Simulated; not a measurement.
# LaO5, r2SCAN: a self-consistent calculation at fixed positions

Program: an electronic-structure code (development build), plane waves with its own PAW datasets. The system is an isolated atom, molecule or cluster in a periodic box.

## Input

Lengths are in Å, energies in eV and positions fractional. Keys for the starting density, mixing and convergence are left out.

```yaml
crystal:
  lattice:
    - [15.439437, 0.0, 0.0]
    - [0.0, 15.439437, 0.0]
    - [0.0, 0.0, 15.439437]
  atoms:
    - { symbol: La, position: [0.5, 0.5, 0.5] }
    - { symbol: O, position: [0.652146876, 0.5, 0.5] }
    - { symbol: O, position: [0.423926562, 0.63176306, 0.5] }
    - { symbol: O, position: [0.423926562, 0.36823694, 0.5] }
    - { symbol: O, position: [0.5, 0.5, 0.652146876] }
    - { symbol: O, position: [0.5, 0.5, 0.347853124] }
kpoints:
  mp_grid: { grid: [1, 1, 1], shift: [0.0, 0.0, 0.0] }
magnetization:
  spin_polarized: false
scf:
  occupations: { method: gaussian, width: 0.0851 }
  lower_state_search: "off"
hamiltonian:
  pseudopotentials: { kind: paw }
  xc: r2scan
basis:
  ecutwfc: 500
```

## Result

- Free energy: -9086.1369 eV per cell, -1514.3562 eV per atom (its zero depends on the PAW datasets)
- Energy extrapolated to zero smearing: -9086.0345 eV per cell
- Valence electrons: 41
- k-points at the start of the run: 1
- Spin: not polarised

Electrons near each atom are the smooth valence density's integral over a sphere (radii in Å: La 1.40, O 0.95). The spheres may overlap, only waves up to 11 Å⁻¹ are summed, and the values aren't ionic charges.

| Atom | Electrons |
|---|---|
| La 1 | 8.23 |
| O 2 | 5.24 |
| O 3 | 5.24 |
| O 4 | 5.24 |
| O 5 | 5.23 |
| O 6 | 5.23 |

Long-wave Fourier components of the smooth valence density, as its integral over the cell times exp(-iG·r), in electrons:

| h k l | d, Å | Re | Im |
|---|---|---|---|
| 0 0 1 | 15.439 | -35.0 | 0.00 |
| 0 1 0 | 15.439 | -36.2 | 0.00 |
| 1 0 0 | 15.439 | -36.2 | -0.63 |
| 0 1 1 | 10.917 | 30.4 | 0.00 |
| 0 1 -1 | 10.917 | 30.4 | 0.00 |
| 1 0 1 | 10.917 | 30.4 | 0.62 |
| 1 0 -1 | 10.917 | 30.4 | 0.62 |
| 1 1 0 | 10.917 | 32.0 | -1.18 |
| 1 -1 0 | 10.917 | 32.0 | -1.18 |
| 1 1 1 | 8.914 | -26.3 | 1.16 |
| 1 1 -1 | 8.914 | -26.3 | 1.16 |
| 1 -1 1 | 8.914 | -26.3 | 1.16 |
| 1 -1 -1 | 8.914 | -26.3 | 1.16 |
| 0 0 2 | 7.720 | 22.2 | 0.00 |

This state isn't known to be the ground state.
